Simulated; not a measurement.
# Se2Ti2, PBE +U: a self-consistent calculation at fixed positions

Program: an electronic-structure code (development build), plane waves with its own PAW datasets. The cell is a known structure type with other elements put in, at an estimated volume. It was generated, and needn't be a real material.

## Input

Lengths are in Å, energies in eV and positions fractional. Keys for the starting density, mixing and convergence are left out.

```yaml
crystal:
  lattice:
    - [1.913209, 3.313771, 0.0]
    - [-1.913209, 3.313771, 0.0]
    - [0.0, 0.0, 6.219219]
  symmetry: { detect: false, time_reversal: true }
  atoms:
    - { symbol: Se, position: [0.3333, 0.3334, 0.25] }
    - { symbol: Se, position: [0.6666, 0.6667, 0.75] }
    - { symbol: Ti, position: [0.0, 0.0, 0.0], spin: 1.0 }
    - { symbol: Ti, position: [0.0, 0.0, 0.5], spin: 1.0 }
kpoints:
  mp_grid: { grid: [5, 5, 3], shift: [0.0, 0.0, 0.0] }
magnetization:
  spin_polarized: true
scf:
  occupations: { method: gaussian, width: 0.0207 }
  lower_state_search: standard
hamiltonian:
  pseudopotentials: { kind: paw }
  xc: pbe
  hubbard:
    projectors: all-electron-ortho-atomic
    sites:
      - { species: Ti, l: d, u_eff: 1.9 }
      - { species: Se, l: p, u_eff: 0.0 }
    v: [{ species: [Ti, Se], l: [d, p], v: 0.52, r_cut: 3.242 }]
basis:
  ecutwfc: 420
```

## Result

- Free energy: -15939.1452 eV per cell, -3984.7863 eV per atom (its zero depends on the PAW datasets)
- Energy extrapolated to zero smearing: -15939.1452 eV per cell
- Valence electrons: 56
- k-points at the start of the run: 38
- Spin: collinear
- Total spin moment of the cell: about 0.0 μB

Electrons near each atom are the smooth valence density's integral over a sphere (radii in Å: Se 1.40, Ti 1.40). The spheres may overlap, only waves up to 11 Å⁻¹ are summed, and the values aren't ionic charges. The spin moments are the program's own, from other spheres that don't overlap.

| Atom | Electrons | Spin moment, μB |
|---|---|---|
| Se 1 | 15.27 | 0.00 |
| Se 2 | 15.27 | 0.00 |
| Ti 3 | 10.81 | 1.40 |
| Ti 4 | 10.81 | -1.40 |

Long-wave Fourier components of the smooth valence density, as its integral over the cell times exp(-iG·r), in electrons:

| h k l | d, Å | Re | Im |
|---|---|---|---|
| 0 1 0 | 3.314 | 4.17 | 0.00 |
| 1 0 0 | 3.314 | 4.23 | 0.00 |
| 1 1 0 | 3.314 | 4.18 | 0.00 |
| 0 0 2 | 3.110 | -7.39 | 0.00 |
| 0 1 1 | 2.925 | -18.6 | 0.01 |
| 0 1 -1 | 2.925 | 18.6 | -0.01 |
| 1 0 1 | 2.925 | -18.5 | -0.01 |
| 1 0 -1 | 2.925 | 18.5 | 0.01 |
| 1 1 1 | 2.925 | 18.6 | 0.00 |
| 1 1 -1 | 2.925 | -18.6 | 0.00 |
| 0 1 2 | 2.268 | 20.0 | 0.00 |
| 0 1 -2 | 2.268 | 20.0 | 0.00 |
| 1 0 2 | 2.268 | 20.0 | 0.00 |
| 1 0 -2 | 2.268 | 20.0 | 0.00 |

This state isn't known to be the ground state.
